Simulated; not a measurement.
# AgNCr3, a composed functional: a self-consistent calculation at fixed positions

Program: an electronic-structure code (development build), plane waves with its own PAW datasets. The cell is a known structure type with other elements put in, at an estimated volume. It was generated, and needn't be a real material.

## Input

Lengths are in Å, energies in eV and positions fractional. Keys for the starting density, mixing and convergence are left out.

```yaml
crystal:
  lattice:
    - [4.013789, 0.0, 0.0]
    - [0.0, 4.013789, 0.0]
    - [0.0, 0.0, 4.013789]
  atoms:
    - { symbol: Ag, position: [0.0, 0.0, 0.0], spin: 0.0 }
    - { symbol: "N", position: [0.5, 0.5, 0.5], spin: 0.0 }
    - { symbol: Cr, position: [0.0, 0.5, 0.5], spin: 3.0 }
    - { symbol: Cr, position: [0.5, 0.0, 0.5], spin: 3.0 }
    - { symbol: Cr, position: [0.5, 0.5, 0.0], spin: 3.0 }
kpoints:
  mp_grid: { grid: [3, 3, 3], shift: [0, 0, 0] }
magnetization:
  spin_polarized: true
scf:
  occupations: { method: gaussian, width: 0.0139 }
hamiltonian:
  pseudopotentials: { kind: paw }
  xc:
    exchange: pbe
    correlation: pbe
    exx: { coeff: 0.105, omega: 0.202 }
basis:
  ecutwfc: 420
```

## Result

The hybrid ran on the mesh above. Its free energy and density were then corrected to a 5×5×5 mesh, by adding the change that a PBE run showed between the two meshes.

- Free energy: -18107.7388 eV per cell, -3621.5478 eV per atom (its zero depends on the PAW datasets)
- Valence electrons: 66
- Spin: collinear
- Total spin moment of the cell: about 2.4 μB

Electrons near each atom are the smooth valence density's integral over a sphere (radii in Å: Ag 1.40, N 1.02, Cr 1.40). The spheres may overlap, only waves up to 11 Å⁻¹ are summed, and the values aren't ionic charges. The spin moments are the program's own, from other spheres that don't overlap.

| Atom | Electrons | Spin moment, μB |
|---|---|---|
| Ag 1 | 18.29 | 0.02 |
| N 2 | 5.15 | -0.07 |
| Cr 3 | 13.57 | -2.47 |
| Cr 4 | 13.58 | 2.41 |
| Cr 5 | 13.58 | 2.41 |

Long-wave Fourier components of the smooth valence density, as its integral over the cell times exp(-iG·r), in electrons:

| h k l | d, Å | Re | Im |
|---|---|---|---|
| 0 0 1 | 4.014 | 0.02 | 0.00 |
| 0 1 0 | 4.014 | 0.02 | 0.00 |
| 0 1 1 | 2.838 | 6.29 | 0.00 |
| 0 1 -1 | 2.838 | 6.29 | 0.00 |
| 1 0 1 | 2.838 | 6.27 | 0.00 |
| 1 0 -1 | 2.838 | 6.27 | 0.00 |
| 1 1 0 | 2.838 | 6.27 | 0.00 |
| 1 -1 0 | 2.838 | 6.27 | 0.00 |
| 1 1 1 | 2.317 | 30.3 | 0.00 |
| 1 1 -1 | 2.317 | 30.3 | 0.00 |
| 1 -1 1 | 2.317 | 30.3 | 0.00 |
| 1 -1 -1 | 2.317 | 30.3 | 0.00 |
| 0 0 2 | 2.007 | 30.5 | 0.00 |
| 0 2 0 | 2.007 | 30.5 | 0.00 |

This state isn't known to be the ground state.
